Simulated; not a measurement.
# Ni2Ge2Ce2, PBEsol with spin-orbit coupling: a self-consistent calculation at fixed positions

Program: an electronic-structure code (development build), plane waves with its own PAW datasets. The cell is a known structure type with other elements put in, then strained and with its atoms displaced. It was generated, and needn't be a real material.

## Input

Lengths are in Å, energies in eV and positions fractional. Keys for the starting density, mixing and convergence are left out.

```yaml
crystal:
  lattice:
    - [2.11103, 3.653586, 0.033804]
    - [-2.143136, 3.672123, 0.00324]
    - [0.056261, 0.039369, 7.880374]
  atoms:
    - { symbol: Ni, position: [0.353582, 0.305546, 0.252578], spin: 2, spin_axis: [0.00714, 0.005, 0.99996] }
    - { symbol: Ni, position: [0.645197, 0.699883, 0.761702], spin: 2, spin_axis: [0.00714, 0.005, 0.99996] }
    - { symbol: Ge, position: [0.316427, 0.359322, 0.748932] }
    - { symbol: Ge, position: [0.708559, 0.635344, 0.26077] }
    - { symbol: Ce, position: [0.978434, 0.98513, 0.015241], spin: 1, spin_axis: [0.00714, 0.005, 0.99996] }
    - { symbol: Ce, position: [0.985892, 0.018694, 0.496496], spin: 1, spin_axis: [0.00714, 0.005, 0.99996] }
kpoints:
  mp_grid: { grid: [5, 5, 3], shift: [0.0, 0.0, 0.0] }
magnetization:
  noncollinear: true
  spin_orbit: true
scf:
  occupations: { method: fermi_dirac }
hamiltonian:
  pseudopotentials: { kind: paw_fr }
  xc: pbesol
basis:
  ecutwfc: 420
```

## Result

- Free energy: -33102.9873 eV per cell, -5517.1645 eV per atom (its zero depends on the PAW datasets)
- Energy extrapolated to zero smearing: -33102.8265 eV per cell
- Valence electrons: 88
- k-points at the start of the run: 75
- Spin: spinor wavefunctions, with every site's spin moment under 0.01 μB

Electrons near each atom are the smooth valence density's integral over a sphere (radii in Å: Ni 1.38, Ge 1.40, Ce 1.40). The spheres may overlap, only waves up to 11 Å⁻¹ are summed, and the values aren't ionic charges.

| Atom | Electrons |
|---|---|
| Ni 1 | 17.73 |
| Ni 2 | 17.65 |
| Ge 3 | 13.13 |
| Ge 4 | 13.23 |
| Ce 5 | 9.32 |
| Ce 6 | 9.33 |

Long-wave Fourier components of the smooth valence density, as its integral over the cell times exp(-iG·r), in electrons:

| h k l | d, Å | Re | Im |
|---|---|---|---|
| 0 0 1 | 7.880 | -0.04 | -1.22 |
| 0 0 2 | 3.940 | -39.2 | 3.10 |
| 0 1 0 | 3.693 | -11.5 | -0.21 |
| 1 0 0 | 3.664 | -13.1 | 1.90 |
| 1 1 0 | 3.663 | -15.2 | 2.11 |
| 0 1 -1 | 3.353 | 11.6 | 1.80 |
| 1 0 1 | 3.345 | -3.53 | -1.57 |
| 1 1 1 | 3.334 | 5.98 | 1.00 |
| 0 1 1 | 3.334 | -11.0 | 1.98 |
| 1 1 -1 | 3.308 | -6.39 | 0.63 |
| 1 0 -1 | 3.301 | 2.87 | 2.85 |
| 1 0 2 | 2.707 | 26.6 | -1.63 |
| 0 1 -2 | 2.704 | 29.7 | 2.17 |
| 1 1 2 | 2.696 | 32.9 | -2.64 |

This state isn't known to be the ground state. An open f shell has many self-consistent states, and a run often ends in a higher one.
